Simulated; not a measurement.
# Ru2O4, r2SCAN +U with spin-orbit coupling: a self-consistent calculation at fixed positions

Program: an electronic-structure code (development build), plane waves with its own PAW datasets. The cell matches entry 2101931 of the Crystallography Open Database, at 0.976 times its volume per atom.

## Input

Lengths are in Å, energies in eV and positions fractional. Keys for the starting density, mixing and convergence are left out.

```yaml
crystal:
  lattice:
    - [4.450817, 0.0, 0.0]
    - [0.0, 4.399429, 0.0]
    - [0.0, 0.0, 3.068797]
  atoms:
    - { symbol: Ru, position: [0.0, 0.0, 0.0] }
    - { symbol: Ru, position: [0.5, 0.5, 0.5] }
    - { symbol: O, position: [0.3101, 0.3005, 0.0] }
    - { symbol: O, position: [0.6899, 0.6995, 0.0] }
    - { symbol: O, position: [0.8101, 0.1995, 0.5] }
    - { symbol: O, position: [0.1899, 0.8005, 0.5] }
kpoints:
  mp_grid: { grid: [4, 4, 6], shift: [0.5, 0.0, 0.0] }
magnetization:
  noncollinear: true
  spin_orbit: true
scf:
  occupations: { method: gaussian, width: 0.1854 }
hamiltonian:
  pseudopotentials: { kind: paw_fr }
  xc: r2scan
  hubbard:
    projectors: all-electron-ortho-atomic
    sites: [{ species: Ru, l: d, u_eff: 5.91 }]
basis:
  ecutwfc: 500
```

## Result

- Free energy: -14028.8582 eV per cell, -2338.1430 eV per atom (its zero depends on the PAW datasets)
- Energy extrapolated to zero smearing: -14028.8529 eV per cell
- Valence electrons: 56
- k-points at the start of the run: 24
- Spin: spinor wavefunctions, with every site's spin moment under 0.01 μB

Electrons near each atom are the smooth valence density's integral over a sphere (radii in Å: Ru 1.40, O 0.95). The spheres may overlap, only waves up to 11 Å⁻¹ are summed, and the values aren't ionic charges.

| Atom | Electrons |
|---|---|
| Ru 1 | 16.05 |
| Ru 2 | 16.05 |
| O 3 | 5.83 |
| O 4 | 5.83 |
| O 5 | 5.83 |
| O 6 | 5.83 |

Eigenvalues of the Hubbard occupation matrices (spin and orbital together):

- Ru 1 4d: 0.36 0.36 0.40 0.40 0.46 0.46 0.92 0.92 0.98 0.98
- Ru 2 4d: 0.36 0.36 0.40 0.40 0.46 0.46 0.92 0.92 0.98 0.98

Long-wave Fourier components of the smooth valence density, as its integral over the cell times exp(-iG·r), in electrons:

| h k l | d, Å | Re | Im |
|---|---|---|---|
| 1 1 0 | 3.129 | 21.7 | 0.00 |
| 1 -1 0 | 3.129 | 21.7 | 0.00 |
| 1 0 1 | 2.526 | 10.1 | 0.00 |
| 1 0 -1 | 2.526 | 10.1 | 0.00 |
| 0 1 1 | 2.517 | 11.0 | 0.00 |
| 0 1 -1 | 2.517 | 11.0 | 0.00 |
| 2 0 0 | 2.225 | 3.64 | 0.00 |
| 0 2 0 | 2.200 | 2.51 | 0.00 |
| 1 1 1 | 2.191 | -11.9 | 0.00 |
| 1 1 -1 | 2.191 | -11.9 | 0.00 |
| 1 -1 1 | 2.191 | 11.9 | 0.00 |
| 1 -1 -1 | 2.191 | 11.9 | 0.00 |
| 2 1 0 | 1.986 | 7.82 | 0.00 |
| 2 -1 0 | 1.986 | -7.82 | 0.00 |

A later search on this cell and these settings reached a state 254 meV per atom lower, so the state above isn't the ground state.
